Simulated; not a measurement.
# LaPd2, a composed functional: a self-consistent calculation at fixed positions

Program: an electronic-structure code (development build), plane waves with its own PAW datasets. The cell matches entry 1542010 of the Crystallography Open Database, at 1.039 times its volume per atom.

## Input

Lengths are in Å, energies in eV and positions fractional. Keys for the starting density, mixing and convergence are left out.

```yaml
crystal:
  lattice:
    - [0.0, 4.242324, 0.0]
    - [4.242324, 0.0, 0.0]
    - [2.121162, 2.121162, -4.99243]
  atoms:
    - { symbol: La, position: [0.0, 0.0, 0.0] }
    - { symbol: Pd, position: [0.75, 0.25, 0.5] }
    - { symbol: Pd, position: [0.25, 0.75, 0.5] }
kpoints:
  mp_grid: { grid: [5, 5, 4], shift: [0.5, 0.5, 0.0] }
magnetization:
  spin_polarized: false
scf:
  occupations: { method: fermi_dirac }
  lower_state_search: "off"
hamiltonian:
  pseudopotentials: { kind: paw }
  xc:
    exchange: { pbe: { weight: 1.0, kappa: 0.937, mu: 0.1257 } }
    correlation: { pbe: { weight: 1.0, beta: 0.041 } }
basis:
  ecutwfc: 420
```

## Result

- Free energy: -19991.7388 eV per cell, -6663.9129 eV per atom (its zero depends on the PAW datasets)
- Energy extrapolated to zero smearing: -19991.6959 eV per cell
- Valence electrons: 47
- k-points at the start of the run: 33
- Spin: not polarised

Electrons near each atom are the smooth valence density's integral over a sphere (radii in Å: La 1.40, Pd 1.40). The spheres may overlap, only waves up to 11 Å⁻¹ are summed, and the values aren't ionic charges.

| Atom | Electrons |
|---|---|
| La 1 | 8.07 |
| Pd 2 | 17.06 |
| Pd 3 | 17.06 |

Long-wave Fourier components of the smooth valence density, as its integral over the cell times exp(-iG·r), in electrons:

| h k l | d, Å | Re | Im |
|---|---|---|---|
| 0 0 1 | 4.992 | -23.5 | 0.00 |
| 0 1 0 | 3.905 | 5.68 | 0.00 |
| 0 1 1 | 3.905 | 5.68 | 0.00 |
| 1 0 0 | 3.905 | 5.68 | 0.00 |
| 1 0 1 | 3.905 | 5.68 | 0.00 |
| 1 1 1 | 3.000 | -19.1 | 0.00 |
| 1 -1 0 | 3.000 | -19.1 | 0.00 |
| 0 1 2 | 2.619 | 3.07 | 0.00 |
| 0 1 -1 | 2.619 | 3.07 | 0.00 |
| 1 0 2 | 2.619 | 3.07 | 0.00 |
| 1 0 -1 | 2.619 | 3.07 | 0.00 |
| 1 1 0 | 2.571 | 23.2 | 0.00 |
| 1 1 2 | 2.571 | 23.2 | 0.00 |
| 1 -1 1 | 2.571 | 23.2 | 0.00 |

This state isn't known to be the ground state.
